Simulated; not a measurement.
# SnBaO3, a composed functional: a self-consistent calculation at fixed positions

Program: an electronic-structure code (development build), plane waves with its own PAW datasets. The cell is a known structure type with other elements put in, at an estimated volume. It was generated, and needn't be a real material.

## Input

Lengths are in Å, energies in eV and positions fractional. Keys for the starting density, mixing and convergence are left out.

```yaml
crystal:
  lattice:
    - [4.362507, 0.0, 0.0]
    - [0.0, 4.362507, 0.0]
    - [0.0, 0.0, 4.362507]
  atoms:
    - { symbol: Sn, position: [0.0, 0.0, 0.0] }
    - { symbol: Ba, position: [0.5, 0.5, 0.5] }
    - { symbol: O, position: [0.5, 0.0, 0.0] }
    - { symbol: O, position: [0.0, 0.5, 0.0] }
    - { symbol: O, position: [0.0, 0.0, 0.5] }
kpoints:
  mp_grid: { grid: [4, 4, 4], shift: [0.5, 0.5, 0.5] }
magnetization:
  spin_polarized: false
scf:
  occupations: { method: fermi_dirac, width: 0.0126 }
  lower_state_search: "off"
hamiltonian:
  pseudopotentials: { kind: paw }
  xc: { exchange: { rpbe: 0.69, pbe: 0.31 }, correlation: pbesol }
basis:
  ecutwfc: 420
```

## Result

- Free energy: -13719.3775 eV per cell, -2743.8755 eV per atom (its zero depends on the PAW datasets)
- Energy extrapolated to zero smearing: -13719.3775 eV per cell
- Valence electrons: 42
- k-points at the start of the run: 4
- Spin: not polarised

Electrons near each atom are the smooth valence density's integral over a sphere (radii in Å: Sn 1.40, Ba 1.40, O 0.95). The spheres may overlap, only waves up to 11 Å⁻¹ are summed, and the values aren't ionic charges.

| Atom | Electrons |
|---|---|
| Sn 1 | 12.20 |
| Ba 2 | 7.33 |
| O 3 | 5.62 |
| O 4 | 5.62 |
| O 5 | 5.62 |

Long-wave Fourier components of the smooth valence density, as its integral over the cell times exp(-iG·r), in electrons:

| h k l | d, Å | Re | Im |
|---|---|---|---|
| 0 0 1 | 4.362 | 9.88 | 0.00 |
| 0 1 0 | 4.362 | 9.88 | 0.00 |
| 1 0 0 | 4.362 | 9.88 | 0.00 |
| 0 1 1 | 3.085 | 7.15 | 0.00 |
| 0 1 -1 | 3.085 | 7.15 | 0.00 |
| 1 0 1 | 3.085 | 7.15 | 0.00 |
| 1 0 -1 | 3.085 | 7.15 | 0.00 |
| 1 1 0 | 3.085 | 7.15 | 0.00 |
| 1 -1 0 | 3.085 | 7.15 | 0.00 |
| 1 1 1 | 2.519 | -7.28 | 0.00 |
| 1 1 -1 | 2.519 | -7.28 | 0.00 |
| 1 -1 1 | 2.519 | -7.28 | 0.00 |
| 1 -1 -1 | 2.519 | -7.28 | 0.00 |
| 0 0 2 | 2.181 | 17.5 | 0.00 |

This state isn't known to be the ground state.
